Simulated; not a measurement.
# Ni2B2F6, a composed functional +U: a self-consistent calculation at fixed positions

Program: an electronic-structure code (development build), plane waves with its own PAW datasets. The cell is a known structure type with other elements put in, at an estimated volume. It was generated, and needn't be a real material.

## Input

Lengths are in Å, energies in eV and positions fractional. Keys for the starting density, mixing and convergence are left out.

```yaml
crystal:
  lattice:
    - [2.2834288, 3.95500847, 0.0]
    - [-2.2834288, 3.95500847, 0.0]
    - [0.0, -2.63667232, 4.72885587]
  atoms:
    - { symbol: Ni, position: [0.0, 0.0, 0.0] }
    - { symbol: Ni, position: [0.5, 0.5, 0.5] }
    - { symbol: B, position: [0.25, 0.25, 0.75] }
    - { symbol: B, position: [0.75, 0.75, 0.25] }
    - { symbol: F, position: [0.55172, 0.94828, 0.75] }
    - { symbol: F, position: [0.25, 0.55172, 0.75] }
    - { symbol: F, position: [0.94828, 0.25, 0.75] }
    - { symbol: F, position: [0.44828, 0.05172, 0.25] }
    - { symbol: F, position: [0.75, 0.44828, 0.25] }
    - { symbol: F, position: [0.05172, 0.75, 0.25] }
kpoints:
  mp_grid: { grid: [5, 5, 4], shift: [0.5, 0.5, 0.0] }
magnetization:
  spin_polarized: false
scf:
  occupations: { method: fermi_dirac }
  lower_state_search: "off"
hamiltonian:
  pseudopotentials: { kind: paw }
  xc: { exchange: { slater: 0.68, rpbe: 0.32 }, correlation: lda }
  hubbard: { projectors: atomic, sites: [{ species: Ni, l: d, u_eff: 4.63 }] }
basis:
  ecutwfc: 420
```

## Result

- Free energy: -16718.2903 eV per cell, -1671.8290 eV per atom (its zero depends on the PAW datasets)
- Energy extrapolated to zero smearing: -16718.2337 eV per cell
- Valence electrons: 84
- k-points at the start of the run: 33
- Spin: not polarised

Electrons near each atom are the smooth valence density's integral over a sphere (radii in Å: Ni 1.38, B 1.15, F 0.96). The spheres may overlap, only waves up to 11 Å⁻¹ are summed, and the values aren't ionic charges.

| Atom | Electrons |
|---|---|
| Ni 1 | 18.34 |
| Ni 2 | 18.34 |
| B 3 | 5.43 |
| B 4 | 5.43 |
| F 5 | 6.88 |
| F 6 | 6.88 |
| F 7 | 6.88 |
| F 8 | 6.88 |
| F 9 | 6.88 |
| F 10 | 6.88 |

Eigenvalues of the Hubbard occupation matrices (for one spin):

- Ni 1 3d: 0.87 0.87 0.97 0.98 0.98
- Ni 2 3d: 0.87 0.87 0.97 0.98 0.98

Long-wave Fourier components of the smooth valence density, as its integral over the cell times exp(-iG·r), in electrons:

| h k l | d, Å | Re | Im |
|---|---|---|---|
| 1 0 -1 | 3.454 | 22.3 | 0.00 |
| 0 1 -1 | 3.454 | 22.3 | 0.00 |
| 1 1 0 | 3.454 | 22.3 | 0.00 |
| 1 0 1 | 2.640 | 31.4 | 0.00 |
| 1 1 -2 | 2.640 | 31.4 | 0.00 |
| 0 1 1 | 2.640 | 31.4 | 0.00 |
| 0 0 2 | 2.364 | -4.75 | 0.00 |
| 1 -1 0 | 2.283 | 12.2 | 0.00 |
| 2 1 -1 | 2.283 | 12.2 | 0.00 |
| 1 2 -1 | 2.283 | 12.2 | 0.00 |
| 1 -1 1 | 2.056 | -20.4 | 0.00 |
| 1 -1 -1 | 2.056 | 20.4 | 0.00 |
| 2 1 -2 | 2.056 | -20.4 | 0.00 |
| 1 2 -2 | 2.056 | 20.4 | 0.00 |

This state isn't known to be the ground state.
